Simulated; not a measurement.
# Ho5Fe2B6, r2SCAN: a self-consistent calculation at fixed positions

Program: an electronic-structure code (development build), plane waves with its own PAW datasets. The cell is a slab in vacuum. It was generated, and needn't be a real material.

## Input

Lengths are in Å, energies in eV and positions fractional. Keys for the starting density, mixing and convergence are left out.

```yaml
crystal:
  lattice:
    - [5.240041, 0.0, 0.0]
    - [2.648946, 4.589697, 0.0]
    - [0.0, 0.0, 18.098663]
  atoms:
    - { symbol: Ho, position: [0.235853, 0.242537, 0.020794] }
    - { symbol: Ho, position: [0.578362, 0.577389, 0.228799] }
    - { symbol: Fe, position: [0.908625, 0.921413, 0.264603] }
    - { symbol: Fe, position: [0.573713, 0.591833, 0.414207] }
    - { symbol: B, position: [0.611129, 0.888647, 0.340784] }
    - { symbol: B, position: [0.247655, 0.617027, 0.338417] }
    - { symbol: B, position: [0.876393, 0.250362, 0.339458] }
    - { symbol: B, position: [0.881, 0.613099, 0.341641] }
    - { symbol: B, position: [0.238037, 0.884873, 0.338646] }
    - { symbol: B, position: [0.607243, 0.248467, 0.338894] }
    - { symbol: Ho, position: [0.908391, 0.905778, 0.124617] }
    - { symbol: Ho, position: [0.251989, 0.237698, 0.233416] }
    - { symbol: Ho, position: [0.575775, 0.572694, 0.015263] }
kpoints:
  mp_grid: { grid: [4, 4, 1], shift: [0.0, 0.5, 0.0] }
magnetization:
  spin_polarized: false
scf:
  occupations: { method: fermi_dirac, width: 0.138 }
  lower_state_search: standard
hamiltonian:
  pseudopotentials: { kind: paw }
  xc: r2scan
basis:
  ecutwfc: 500
```

## Result

- Free energy: -66542.7115 eV per cell, -5118.6701 eV per atom (its zero depends on the PAW datasets)
- Energy extrapolated to zero smearing: -66541.1862 eV per cell
- Valence electrons: 155
- k-points at the start of the run: 8
- Spin: not polarised

Electrons near each atom are the smooth valence density's integral over a sphere (radii in Å: Ho 1.40, Fe 1.40, B 1.15). The spheres may overlap, only waves up to 11 Å⁻¹ are summed, and the values aren't ionic charges.

| Atom | Electrons |
|---|---|
| Ho 1 | 19.02 |
| Ho 2 | 19.15 |
| Fe 3 | 16.33 |
| Fe 4 | 15.76 |
| B 5 | 3.39 |
| B 6 | 3.47 |
| B 7 | 3.42 |
| B 8 | 3.36 |
| B 9 | 3.47 |
| B 10 | 3.44 |
| Ho 11 | 18.99 |
| Ho 12 | 19.07 |
| Ho 13 | 19.01 |

Long-wave Fourier components of the smooth valence density, as its integral over the cell times exp(-iG·r), in electrons:

| h k l | d, Å | Re | Im |
|---|---|---|---|
| 0 0 1 | 18.099 | 36.1 | -99.2 |
| 0 0 2 | 9.049 | -14.9 | -6.64 |
| 0 0 3 | 6.033 | 28.5 | 6.69 |
| 0 1 0 | 4.590 | -13.0 | 6.43 |
| 1 1 0 | 4.563 | 7.59 | -14.6 |
| 1 0 0 | 4.538 | -14.8 | 6.24 |
| 0 0 4 | 4.525 | 40.2 | -3.34 |
| 0 1 1 | 4.449 | 10.1 | -12.0 |
| 0 1 -1 | 4.449 | -5.07 | -9.60 |
| 1 1 1 | 4.425 | -8.98 | -5.18 |
| 1 1 -1 | 4.425 | -9.81 | 9.63 |
| 1 0 1 | 4.402 | 11.8 | -8.48 |
| 1 0 -1 | 4.402 | -3.72 | -10.6 |
| 0 1 2 | 4.093 | -21.2 | -18.1 |

This state isn't known to be the ground state.
